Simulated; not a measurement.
# Ba2Mo2O8, r2SCAN: a self-consistent calculation at fixed positions

Program: an electronic-structure code (development build), plane waves with its own PAW datasets. The cell matches entry 2300459 of the Crystallography Open Database, at 1.025 times its volume per atom.

## Input

Lengths are in Å, energies in eV and positions fractional. Keys for the starting density, mixing and convergence are left out.

```yaml
crystal:
  lattice:
    - [-2.81521193, 2.81521193, 6.46698965]
    - [2.81521193, -2.81521193, 6.46698965]
    - [2.81521193, 2.81521193, -6.46698965]
  atoms:
    - { symbol: Ba, position: [0.875, 0.625, 0.25] }
    - { symbol: Ba, position: [0.125, 0.375, 0.75] }
    - { symbol: Mo, position: [0.375, 0.125, 0.25] }
    - { symbol: Mo, position: [0.625, 0.875, 0.75] }
    - { symbol: O, position: [0.18532, 0.27827, 0.36367] }
    - { symbol: O, position: [0.77827, 0.9146, 0.09295] }
    - { symbol: O, position: [0.4146, 0.82165, 0.13633] }
    - { symbol: O, position: [0.32165, 0.68532, 0.40705] }
    - { symbol: O, position: [0.81468, 0.72173, 0.63633] }
    - { symbol: O, position: [0.22173, 0.0854, 0.90705] }
    - { symbol: O, position: [0.5854, 0.17835, 0.86367] }
    - { symbol: O, position: [0.67835, 0.31468, 0.59295] }
kpoints:
  mp_grid: { grid: [4, 4, 5], shift: [0.0, 0.0, 0.5] }
magnetization:
  spin_polarized: false
scf:
  occupations: { method: fermi_dirac }
  lower_state_search: "off"
hamiltonian:
  pseudopotentials: { kind: paw }
  xc: r2scan
basis:
  ecutwfc: 500
```

## Result

- Free energy: -26424.8006 eV per cell, -2202.0667 eV per atom (its zero depends on the PAW datasets)
- Energy extrapolated to zero smearing: -26424.8006 eV per cell
- Valence electrons: 96
- k-points at the start of the run: 42
- Spin: not polarised

Electrons near each atom are the smooth valence density's integral over a sphere (radii in Å: Ba 1.40, Mo 1.40, O 0.95). The spheres may overlap, only waves up to 11 Å⁻¹ are summed, and the values aren't ionic charges.

| Atom | Electrons |
|---|---|
| Ba 1 | 7.32 |
| Ba 2 | 7.32 |
| Mo 3 | 14.82 |
| Mo 4 | 14.82 |
| O 5 | 5.80 |
| O 6 | 5.80 |
| O 7 | 5.80 |
| O 8 | 5.80 |
| O 9 | 5.80 |
| O 10 | 5.80 |
| O 11 | 5.80 |
| O 12 | 5.80 |

Long-wave Fourier components of the smooth valence density, as its integral over the cell times exp(-iG·r), in electrons:

| h k l | d, Å | Re | Im |
|---|---|---|---|
| 0 1 0 | 5.162 | 14.1 | 0.00 |
| 0 1 -1 | 5.162 | 14.1 | 0.00 |
| 1 0 0 | 5.162 | -14.1 | 0.00 |
| 1 0 -1 | 5.162 | 14.1 | 0.00 |
| 1 2 -2 | 3.423 | 16.2 | 0.00 |
| 1 2 -1 | 3.423 | -16.2 | 0.00 |
| 2 1 -2 | 3.423 | -16.2 | 0.00 |
| 2 1 -1 | 3.423 | -16.2 | 0.00 |
| 0 2 -1 | 3.390 | 27.4 | 0.00 |
| 1 1 0 | 3.390 | -27.4 | 0.00 |
| 1 1 -2 | 3.390 | 27.4 | 0.00 |
| 2 0 -1 | 3.390 | -27.4 | 0.00 |
| 2 2 -2 | 3.233 | -12.1 | 0.00 |
| 1 -1 1 | 2.815 | -5.71 | 0.00 |

This state isn't known to be the ground state.
